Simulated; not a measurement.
# Br6Ir2, PBE: a self-consistent calculation at fixed positions

Program: an electronic-structure code (development build), plane waves with its own PAW datasets. The cell is strained, with displaced atoms. It was generated, and needn't be a real material.

## Input

Lengths are in Å, energies in eV and positions fractional. Keys for the starting density, mixing and convergence are left out.

```yaml
crystal:
  lattice:
    - [6.251803, 0.054783, 0.004197]
    - [3.078162, -5.649988, -0.000115]
    - [2.013138, 0.015254, -5.846445]
  atoms:
    - { symbol: Br, position: [0.417561, 0.66068, 0.222699] }
    - { symbol: Br, position: [0.920032, 0.658928, 0.77255] }
    - { symbol: Br, position: [0.573195, 0.338854, 0.772531] }
    - { symbol: Br, position: [0.080199, 0.34805, 0.228335] }
    - { symbol: Ir, position: [0.164983, 0.657969, 0.000626] }
    - { symbol: Ir, position: [0.830782, 0.33691, 0.005387] }
    - { symbol: Br, position: [0.231337, 0.007598, 0.768979] }
    - { symbol: Br, position: [0.765252, 0.002611, 0.226519] }
kpoints:
  mp_grid: { grid: [4, 3, 3], shift: [0.5, 0.0, 0.5] }
magnetization:
  spin_polarized: false
scf:
  occupations: { method: fermi_dirac, width: 0.0703 }
  lower_state_search: "off"
hamiltonian:
  pseudopotentials: { kind: paw }
  xc: pbe
basis:
  ecutwfc: 420
```

## Result

- Free energy: -40571.5780 eV per cell, -5071.4473 eV per atom (its zero depends on the PAW datasets)
- Energy extrapolated to zero smearing: -40571.5780 eV per cell
- Valence electrons: 76
- k-points at the start of the run: 18
- Spin: not polarised

Electrons near each atom are the smooth valence density's integral over a sphere (radii in Å: Br 1.40, Ir 1.40). The spheres may overlap, only waves up to 11 Å⁻¹ are summed, and the values aren't ionic charges.

| Atom | Electrons |
|---|---|
| Br 1 | 6.20 |
| Br 2 | 6.21 |
| Br 3 | 6.15 |
| Br 4 | 6.23 |
| Ir 5 | 16.08 |
| Ir 6 | 16.02 |
| Br 7 | 6.09 |
| Br 8 | 6.12 |

Long-wave Fourier components of the smooth valence density, as the integral over the cell of the density times exp(-iG·r), in electrons:

| h k l | d, Å | Re | Im |
|---|---|---|---|
| 0 0 1 | 5.848 | 33.8 | -0.49 |
| 0 1 0 | 5.677 | -16.3 | -0.46 |
| 1 0 0 | 5.279 | 14.9 | -0.08 |
| 1 1 0 | 5.209 | 13.7 | 0.84 |
| 1 0 1 | 4.645 | 13.9 | -0.07 |
| 1 1 1 | 4.599 | 12.6 | 0.03 |
| 0 1 1 | 4.075 | -13.4 | 0.32 |
| 0 1 -1 | 4.072 | -13.3 | -0.52 |
| 1 0 -1 | 3.453 | 10.4 | 0.41 |
| 1 1 -1 | 3.432 | 10.4 | 0.80 |
| 1 -1 0 | 3.212 | -20.5 | 0.08 |
| 1 2 0 | 3.164 | -19.9 | -1.01 |
| 2 1 1 | 3.070 | 19.3 | 0.44 |
| 1 -1 1 | 3.050 | -2.94 | 1.14 |

This state isn't known to be the ground state.
